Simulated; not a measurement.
# H2, r2SCAN: a self-consistent calculation at fixed positions

Program: an electronic-structure code (development build), plane waves with its own PAW datasets. The cell is a known structure type with other elements put in, at an estimated volume. It was generated, and needn't be a real material.

## Input

Lengths are in Å, energies in eV and positions fractional. Keys for the starting density, mixing and convergence are left out.

```yaml
crystal:
  lattice:
    - [1.989679, 0.0, 0.0]
    - [-0.99484, 1.723115, 0.0]
    - [0.0, 0.0, 3.181469]
  atoms:
    - { symbol: H, position: [0.33333, 0.66667, 0.25] }
    - { symbol: H, position: [0.66666, 0.33333, 0.75] }
kpoints:
  mp_grid: { grid: [10, 10, 6], shift: [0.0, 0.0, 0.5] }
magnetization:
  spin_polarized: false
scf:
  occupations: { method: fermi_dirac }
  lower_state_search: "off"
hamiltonian:
  pseudopotentials: { kind: paw }
  xc: r2scan
basis:
  ecutwfc: 500
```

## Result

- Free energy: -28.5728 eV per cell, -14.2864 eV per atom (its zero depends on the PAW datasets)
- Energy extrapolated to zero smearing: -28.5677 eV per cell
- Valence electrons: 2
- k-points at the start of the run: 42
- Spin: not polarised

Electrons near each atom are the smooth valence density's integral over a sphere (radii in Å: H 0.66). The spheres may overlap, only waves up to 11 Å⁻¹ are summed, and the values aren't ionic charges.

| Atom | Electrons |
|---|---|
| H 1 | 0.43 |
| H 2 | 0.43 |

Long-wave Fourier components of the smooth valence density, as its integral over the cell times exp(-iG·r), in electrons:

| h k l | d, Å | Re | Im |
|---|---|---|---|
| 0 1 0 | 1.723 | -0.23 | 0.00 |
| 1 0 0 | 1.723 | -0.23 | 0.00 |
| 1 -1 0 | 1.723 | -0.23 | 0.00 |
| 0 0 2 | 1.591 | -0.35 | 0.00 |
| 0 1 1 | 1.515 | 0.27 | 0.00 |
| 0 1 -1 | 1.515 | -0.27 | 0.00 |
| 1 -1 1 | 1.515 | 0.27 | 0.00 |
| 1 -1 -1 | 1.515 | -0.27 | 0.00 |
| 1 0 1 | 1.515 | -0.27 | 0.00 |
| 1 0 -1 | 1.515 | 0.27 | 0.00 |
| 0 1 2 | 1.169 | 0.08 | 0.00 |
| 0 1 -2 | 1.169 | 0.08 | 0.00 |
| 1 0 2 | 1.169 | 0.08 | 0.00 |
| 1 0 -2 | 1.169 | 0.08 | 0.00 |

This state isn't known to be the ground state.
